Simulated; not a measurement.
# Mn2Sr2Au2, a composed functional: a self-consistent calculation at fixed positions

Program: an electronic-structure code (development build), plane waves with its own PAW datasets. The cell is a known structure type with other elements put in, then strained and with its atoms displaced. It was generated, and needn't be a real material.

## Input

Lengths are in Å, energies in eV and positions fractional. Keys for the starting density, mixing and convergence are left out.

```yaml
crystal:
  lattice:
    - [4.228154, 0.05859, -0.085566]
    - [0.05859, 4.351243, 0.067252]
    - [-0.146239, 0.114939, 7.449577]
  atoms:
    - { symbol: Mn, position: [0.996304, 0.01886, 0.009207], spin: 4.5 }
    - { symbol: Mn, position: [0.480745, 0.55491, 0.008525], spin: -4.5 }
    - { symbol: Sr, position: [0.53602, 0.963483, 0.663331] }
    - { symbol: Sr, position: [0.052132, 0.520606, 0.372377] }
    - { symbol: Au, position: [0.431382, 0.037391, 0.231092] }
    - { symbol: Au, position: [0.050961, 0.498995, 0.792686] }
kpoints:
  mp_grid: { grid: [3, 3, 1], shift: [0, 0, 0] }
magnetization:
  spin_polarized: true
scf:
  occupations: { method: fermi_dirac }
hamiltonian:
  pseudopotentials: { kind: paw }
  xc:
    exchange: pbe
    correlation: pbe
    exx: [{ coeff: 0.268, omega: 1.083 }, { coeff: 0.126 }]
basis:
  ecutwfc: 420
```

## Result

The hybrid ran on the mesh above. Its free energy and density were then corrected to a 4×4×3 mesh, by adding the change that a PBE run showed between the two meshes.

- Free energy: -41191.9330 eV per cell, -6865.3222 eV per atom (its zero depends on the PAW datasets)
- Valence electrons: 88
- k-points at the start of the run: 5
- Spin: collinear
- Total spin moment of the cell: about 0.0 μB

Electrons near each atom are the smooth valence density's integral over a sphere (radii in Å: Mn 1.40, Sr 1.40, Au 1.40). The spheres may overlap, only waves up to 11 Å⁻¹ are summed, and the values aren't ionic charges. The spin moments are the program's own, from other spheres that don't overlap.

| Atom | Electrons | Spin moment, μB |
|---|---|---|
| Mn 1 | 14.17 | 4.17 |
| Mn 2 | 14.18 | -4.14 |
| Sr 3 | 8.12 | 0.00 |
| Sr 4 | 8.13 | 0.00 |
| Au 5 | 18.06 | 0.03 |
| Au 6 | 18.07 | -0.02 |

Long-wave Fourier components of the smooth valence density, as its integral over the cell times exp(-iG·r), in electrons:

| h k l | d, Å | Re | Im |
|---|---|---|---|
| 0 0 1 | 7.442 | 24.2 | -0.88 |
| 0 1 0 | 4.348 | 0.12 | 1.45 |
| 1 0 0 | 4.224 | 0.52 | -12.7 |
| 0 1 1 | 3.808 | -4.02 | -17.0 |
| 1 0 -1 | 3.739 | 5.24 | -18.6 |
| 0 0 2 | 3.721 | -5.33 | 1.93 |
| 0 1 -1 | 3.704 | 3.13 | 18.7 |
| 1 0 1 | 3.612 | -2.80 | 13.7 |
| 1 1 0 | 3.074 | -11.5 | 0.10 |
| 1 -1 0 | 2.988 | -9.48 | 5.50 |
| 0 1 2 | 2.873 | -2.32 | -12.2 |
| 1 0 -2 | 2.850 | -0.20 | -9.27 |
| 1 1 -1 | 2.848 | 24.8 | -2.47 |
| 1 1 1 | 2.834 | 16.1 | -5.15 |

This state isn't known to be the ground state.
